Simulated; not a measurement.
# F2La2S2, HSE06: a self-consistent calculation at fixed positions

Program: an electronic-structure code (development build), plane waves with its own PAW datasets. The cell matches entry 1525874 of the Crystallography Open Database, at 0.978 times its volume per atom.

## Input

Lengths are in Å, energies in eV and positions fractional. Keys for the starting density, mixing and convergence are left out.

```yaml
crystal:
  lattice:
    - [4.01005006, 0.0, 0.0]
    - [0.0, 4.01005006, 0.0]
    - [0.0, 0.0, 6.91837365]
  atoms:
    - { symbol: F, position: [0.75, 0.25, 0.0] }
    - { symbol: F, position: [0.25, 0.75, 0.0] }
    - { symbol: La, position: [0.25, 0.25, 0.2305] }
    - { symbol: La, position: [0.75, 0.75, 0.7695] }
    - { symbol: S, position: [0.25, 0.25, 0.648] }
    - { symbol: S, position: [0.75, 0.75, 0.352] }
kpoints:
  mp_grid: { grid: [2, 2, 1], shift: [0, 0, 0] }
magnetization:
  spin_polarized: true
scf:
  occupations: { method: cold, width: 0.0151 }
hamiltonian:
  pseudopotentials: { kind: paw }
  xc: hse06
basis:
  ecutwfc: 420
```

## Result

The hybrid ran on the mesh above. Its free energy and density were then corrected to a 5×5×3 mesh, by adding the change that a PBE run showed between the two meshes.

- Free energy: -15944.5015 eV per cell, -2657.4169 eV per atom (its zero depends on the PAW datasets)
- Valence electrons: 48
- k-points at the start of the run: 3
- Spin: collinear, with every site's spin moment under 0.01 μB

Electrons near each atom are the smooth valence density's integral over a sphere (radii in Å: F 0.96, La 1.40, S 1.32). The spheres may overlap, only waves up to 11 Å⁻¹ are summed, and the values aren't ionic charges.

| Atom | Electrons |
|---|---|
| F 1 | 6.76 |
| F 2 | 6.76 |
| La 3 | 8.08 |
| La 4 | 8.08 |
| S 5 | 5.46 |
| S 6 | 5.46 |

Long-wave Fourier components of the smooth valence density, as its integral over the cell times exp(-iG·r), in electrons:

| h k l | d, Å | Re | Im |
|---|---|---|---|
| 0 0 1 | 6.918 | 9.20 | 0.00 |
| 0 1 1 | 3.469 | -4.37 | 0.00 |
| 0 1 -1 | 3.469 | 4.37 | 0.00 |
| 1 0 1 | 3.469 | -4.37 | 0.00 |
| 1 0 -1 | 3.469 | 4.37 | 0.00 |
| 0 0 2 | 3.459 | 0.24 | 0.00 |
| 1 1 0 | 2.836 | -1.41 | 0.00 |
| 1 -1 0 | 2.836 | 1.41 | 0.00 |
| 1 1 1 | 2.624 | 11.9 | 0.00 |
| 1 1 -1 | 2.624 | 11.9 | 0.00 |
| 1 -1 1 | 2.624 | -11.9 | 0.00 |
| 1 -1 -1 | 2.624 | -11.9 | 0.00 |
| 0 1 2 | 2.619 | -5.40 | 0.00 |
| 0 1 -2 | 2.619 | 5.40 | 0.00 |

This state isn't known to be the ground state.
